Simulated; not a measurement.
# YV3B, PBEsol: a self-consistent calculation at fixed positions

Program: an electronic-structure code (development build), plane waves with its own PAW datasets. The cell is a known structure type with other elements put in, at an estimated volume. It was generated, and needn't be a real material.

## Input

Lengths are in Å, energies in eV and positions fractional. Keys for the starting density, mixing and convergence are left out.

```yaml
crystal:
  lattice:
    - [4.21493658, 0.0, 0.0]
    - [0.0, 4.21493658, 0.0]
    - [0.0, 0.0, 4.21493658]
  atoms:
    - { symbol: "Y", position: [0.0, 0.0, 0.0] }
    - { symbol: V, position: [0.0, 0.5, 0.5], spin: 2, spin_axis: [0.37706, 0.40554, -0.83269] }
    - { symbol: V, position: [0.5, 0.0, 0.5], spin: 2, spin_axis: [-0.86593, -0.21863, 0.44985] }
    - { symbol: V, position: [0.5, 0.5, 0.0], spin: 2, spin_axis: [-0.23629, 0.40845, 0.88167] }
    - { symbol: B, position: [0.5, 0.5, 0.5] }
kpoints:
  mp_grid: { grid: [4, 4, 4], shift: [0.5, 0.5, 0.5] }
magnetization:
  noncollinear: true
  spin_orbit: false
scf:
  occupations: { method: fermi_dirac }
hamiltonian:
  pseudopotentials: { kind: paw }
  xc: pbesol
basis:
  ecutwfc: 420
```

## Result

- Free energy: -12602.4890 eV per cell, -2520.4978 eV per atom (its zero depends on the PAW datasets)
- Energy extrapolated to zero smearing: -12602.3673 eV per cell
- Valence electrons: 53
- k-points at the start of the run: 8
- Spin: spinor wavefunctions, with every site's spin moment under 0.01 μB

Electrons near each atom are the smooth valence density's integral over a sphere (radii in Å: Y 1.40, V 1.40, B 1.15). The spheres may overlap, only waves up to 11 Å⁻¹ are summed, and the values aren't ionic charges.

| Atom | Electrons |
|---|---|
| Y 1 | 9.16 |
| V 2 | 12.36 |
| V 3 | 12.36 |
| V 4 | 12.36 |
| B 5 | 3.29 |

Long-wave Fourier components of the smooth valence density, as its integral over the cell times exp(-iG·r), in electrons:

| h k l | d, Å | Re | Im |
|---|---|---|---|
| 0 0 1 | 4.215 | -5.00 | 0.00 |
| 0 1 0 | 4.215 | -5.00 | 0.00 |
| 1 0 0 | 4.215 | -5.00 | 0.00 |
| 0 1 1 | 2.980 | -1.56 | 0.00 |
| 0 1 -1 | 2.980 | -1.56 | 0.00 |
| 1 0 1 | 2.980 | -1.56 | 0.00 |
| 1 0 -1 | 2.980 | -1.56 | 0.00 |
| 1 1 0 | 2.980 | -1.56 | 0.00 |
| 1 -1 0 | 2.980 | -1.56 | 0.00 |
| 1 1 1 | 2.433 | 23.9 | 0.00 |
| 1 1 -1 | 2.433 | 23.9 | 0.00 |
| 1 -1 1 | 2.433 | 23.9 | 0.00 |
| 1 -1 -1 | 2.433 | 23.9 | 0.00 |
| 0 0 2 | 2.107 | 21.7 | 0.00 |

This state isn't known to be the ground state.
